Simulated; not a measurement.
# CeCrO3, PBE +U: a self-consistent calculation at fixed positions

Program: an electronic-structure code (development build), plane waves with its own PAW datasets. The cell is a known structure type with other elements put in, at an estimated volume. It was generated, and needn't be a real material.

## Input

Lengths are in Å, energies in eV and positions fractional. Keys for the starting density, mixing and convergence are left out.

```yaml
crystal:
  lattice:
    - [4.05247094, 0.0, 0.0]
    - [0.0, 4.05247094, 0.0]
    - [0.0, 0.0, 4.05247094]
  atoms:
    - { symbol: Ce, position: [0.0, 0.0, 0.0] }
    - { symbol: Cr, position: [0.5, 0.5, 0.5] }
    - { symbol: O, position: [0.5, 0.5, 0.0] }
    - { symbol: O, position: [0.0, 0.5, 0.5] }
    - { symbol: O, position: [0.5, 0.0, 0.5] }
kpoints:
  mp_grid: { grid: [5, 5, 5], shift: [0.5, 0.5, 0.5] }
magnetization:
  spin_polarized: true
scf:
  occupations: { method: fermi_dirac }
hamiltonian:
  pseudopotentials: { kind: paw }
  xc: pbe
  hubbard:
    projectors: all-electron-ortho-atomic
    sites:
      - { species: Ce, l: f, u: 6.54, j: 0.82 }
      - { species: Cr, l: d, u: 6.12, j: 0.9 }
basis:
  ecutwfc: 420
```

## Result

- Free energy: -11657.5894 eV per cell, -2331.5179 eV per atom (its zero depends on the PAW datasets)
- Energy extrapolated to zero smearing: -11657.5894 eV per cell
- Valence electrons: 44
- k-points at the start of the run: 63 (the crystal's symmetry wasn't imposed)
- Spin: collinear
- Total spin moment of the cell: about 4.0 μB

Electrons near each atom are the smooth valence density's integral over a sphere (radii in Å: Ce 1.40, Cr 1.40, O 0.95). The spheres may overlap, only waves up to 11 Å⁻¹ are summed, and the values aren't ionic charges. The spin moments are the program's own, from other spheres that don't overlap.

| Atom | Electrons | Spin moment, μB |
|---|---|---|
| Ce 1 | 9.06 | 0.99 |
| Cr 2 | 13.73 | 2.42 |
| O 3 | 5.67 | 0.01 |
| O 4 | 5.67 | 0.01 |
| O 5 | 5.67 | 0.01 |

Long-wave Fourier components of the smooth valence density, as the integral over the cell of the density times exp(-iG·r), in electrons:

| h k l | d, Å | Re | Im |
|---|---|---|---|
| 0 0 1 | 4.053 | -9.32 | 0.00 |
| 0 1 0 | 4.053 | -9.32 | 0.00 |
| 1 0 0 | 4.053 | -9.32 | 0.00 |
| 0 1 1 | 2.865 | 8.73 | 0.00 |
| 0 1 -1 | 2.865 | 8.74 | 0.00 |
| 1 0 1 | 2.865 | 8.73 | 0.00 |
| 1 0 -1 | 2.865 | 8.74 | 0.00 |
| 1 1 0 | 2.865 | 8.73 | 0.00 |
| 1 -1 0 | 2.865 | 8.74 | 0.00 |
| 1 1 1 | 2.340 | 6.06 | 0.00 |
| 1 1 -1 | 2.340 | 6.04 | 0.00 |
| 1 -1 1 | 2.340 | 6.04 | 0.00 |
| 1 -1 -1 | 2.340 | 6.04 | 0.00 |
| 0 0 2 | 2.026 | 17.5 | 0.00 |

This state isn't known to be the ground state. An open f shell has many self-consistent states, and a run often ends in a higher one.
